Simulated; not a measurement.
# C2Li4YbP, PBEsol: a self-consistent calculation at fixed positions

Program: an electronic-structure code (development build), plane waves with its own PAW datasets. The cell is a stack of two films. It was generated, and needn't be a real material.

## Input

Lengths are in Å, energies in eV and positions fractional. Keys for the starting density, mixing and convergence are left out.

```yaml
crystal:
  lattice:
    - [3.752737, -0.000778, 0.000561]
    - [1.875695, 3.241578, 0.008976]
    - [0.001406, 0.025161, 9.407198]
  atoms:
    - { symbol: C, position: [0.855109, 0.110978, 0.144293] }
    - { symbol: C, position: [0.169533, 0.445065, 0.444054] }
    - { symbol: Li, position: [0.153321, 0.523775, 0.198889] }
    - { symbol: Li, position: [0.502403, 0.798168, 0.497728] }
    - { symbol: Li, position: [0.507702, 0.813947, 0.064356] }
    - { symbol: Li, position: [0.829993, 0.217455, 0.373521] }
    - { symbol: Yb, position: [0.015372, 0.780661, 0.676367] }
    - { symbol: P, position: [0.674858, 0.519039, 0.865105] }
kpoints:
  mp_grid: { grid: [6, 6, 2], shift: [0.0, 0.5, 0.5] }
magnetization:
  spin_polarized: false
scf:
  occupations: { method: gaussian, width: 0.0206 }
  lower_state_search: "off"
hamiltonian:
  pseudopotentials: { kind: paw }
  xc: pbesol
basis:
  ecutwfc: 420
```

## Result

- Free energy: -15716.0151 eV per cell, -1964.5019 eV per atom (its zero depends on the PAW datasets)
- Energy extrapolated to zero smearing: -15716.0142 eV per cell
- Valence electrons: 49
- k-points at the start of the run: 36
- Spin: not polarised

Electrons near each atom are the smooth valence density's integral over a sphere (radii in Å: C 1.06, Li 1.40, Yb 1.40, P 1.39). The spheres may overlap, only waves up to 11 Å⁻¹ are summed, and the values aren't ionic charges.

| Atom | Electrons |
|---|---|
| C 1 | 3.27 |
| C 2 | 3.43 |
| Li 3 | 3.17 |
| Li 4 | 3.26 |
| Li 5 | 3.22 |
| Li 6 | 3.26 |
| Yb 7 | 22.17 |
| P 8 | 4.28 |

Long-wave Fourier components of the smooth valence density, as its integral over the cell times exp(-iG·r), in electrons:

| h k l | d, Å | Re | Im |
|---|---|---|---|
| 0 0 1 | 9.407 | -9.73 | 13.7 |
| 0 0 2 | 4.704 | -8.66 | -14.3 |
| 1 0 0 | 3.248 | 17.1 | 0.09 |
| 1 1 0 | 3.247 | 5.59 | 14.3 |
| 0 1 0 | 3.242 | 0.43 | 16.7 |
| 0 0 3 | 3.136 | 9.90 | -7.28 |
| 1 0 -1 | 3.073 | -9.01 | -8.47 |
| 1 1 1 | 3.072 | -11.8 | -4.88 |
| 0 1 1 | 3.070 | -16.7 | -3.99 |
| 1 0 1 | 3.068 | -7.69 | 15.0 |
| 1 1 -1 | 3.067 | 11.2 | -11.7 |
| 0 1 -1 | 3.060 | 16.5 | -7.98 |
| 1 0 -2 | 2.676 | -10.4 | 12.0 |
| 1 1 2 | 2.676 | 8.05 | -14.9 |

This state isn't known to be the ground state.
